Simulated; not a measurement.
# Pd4As3Se4, PBE +U: a self-consistent calculation at fixed positions

Program: an electronic-structure code (development build), plane waves with its own PAW datasets. The cell is a crystal's, with a point defect. It was generated, and needn't be a real material.

## Input

Lengths are in Å, energies in eV and positions fractional. Keys for the starting density, mixing and convergence are left out.

```yaml
crystal:
  lattice:
    - [6.067031, 0.043869, 0.043553]
    - [0.043869, 6.028759, -0.000683]
    - [0.043553, -0.000683, 5.887517]
  atoms:
    - { symbol: Pd, position: [0.03378, 0.985365, 0.979529], spin: 1.0 }
    - { symbol: Pd, position: [0.532942, 0.987412, 0.477131], spin: 1.0 }
    - { symbol: Pd, position: [0.538866, 0.500392, 0.940557], spin: 1.0 }
    - { symbol: Pd, position: [0.016682, 0.468334, 0.510322], spin: 1.0 }
    - { symbol: As, position: [0.857492, 0.370425, 0.109919] }
    - { symbol: As, position: [0.121285, 0.924641, 0.402526] }
    - { symbol: As, position: [0.384328, 0.129694, 0.859859] }
    - { symbol: Se, position: [0.370899, 0.392943, 0.40255] }
    - { symbol: Se, position: [0.074755, 0.638616, 0.864172] }
    - { symbol: Se, position: [0.898226, 0.154109, 0.601853] }
    - { symbol: Se, position: [0.634021, 0.907062, 0.141912] }
kpoints:
  mp_grid: { grid: [3, 3, 3], shift: [0.0, 0.0, 0.0] }
magnetization:
  spin_polarized: true
scf:
  occupations: { method: fermi_dirac }
  lower_state_search: "off"
hamiltonian:
  pseudopotentials: { kind: paw }
  xc: pbe
  hubbard:
    projectors: all-electron-ortho-atomic
    sites: [{ species: Pd, l: d, u: 3.12, j: 0.41 }]
total_charge: -1
basis:
  ecutwfc: 420
```

## Result

- Free energy: -64317.9274 eV per cell, -5847.0843 eV per atom (its zero depends on the PAW datasets)
- Energy extrapolated to zero smearing: -64317.8317 eV per cell
- Valence electrons: 182
- k-points at the start of the run: 14
- Spin: collinear, with every site's spin moment under 0.01 μB

Electrons near each atom are the smooth valence density's integral over a sphere (radii in Å: Pd 1.40, As 1.40, Se 1.40). The spheres may overlap, only waves up to 11 Å⁻¹ are summed, and the values aren't ionic charges.

| Atom | Electrons |
|---|---|
| Pd 1 | 17.76 |
| Pd 2 | 17.76 |
| Pd 3 | 17.37 |
| Pd 4 | 17.95 |
| As 5 | 14.11 |
| As 6 | 14.14 |
| As 7 | 14.10 |
| Se 8 | 15.08 |
| Se 9 | 15.40 |
| Se 10 | 15.69 |
| Se 11 | 15.41 |

Long-wave Fourier components of the smooth valence density, as its integral over the cell times exp(-iG·r), in electrons:

| h k l | d, Å | Re | Im |
|---|---|---|---|
| 1 0 0 | 6.066 | 13.1 | -3.21 |
| 0 1 0 | 6.028 | 11.6 | -15.5 |
| 0 0 1 | 5.887 | 2.04 | 0.70 |
| 1 1 0 | 4.307 | -1.26 | 5.69 |
| 1 0 1 | 4.256 | 3.64 | 21.1 |
| 1 -1 0 | 4.245 | -9.50 | -1.22 |
| 0 1 -1 | 4.213 | -9.64 | 17.7 |
| 0 1 1 | 4.211 | -1.18 | 6.96 |
| 1 0 -1 | 4.194 | -14.0 | 1.71 |
| 1 1 1 | 3.493 | 11.9 | -2.35 |
| 1 -1 1 | 3.461 | 29.7 | -22.0 |
| 1 1 -1 | 3.460 | 21.8 | -11.9 |
| 1 -1 -1 | 3.426 | 9.09 | -17.6 |
| 2 0 0 | 3.033 | 50.6 | -6.18 |

This state isn't known to be the ground state.
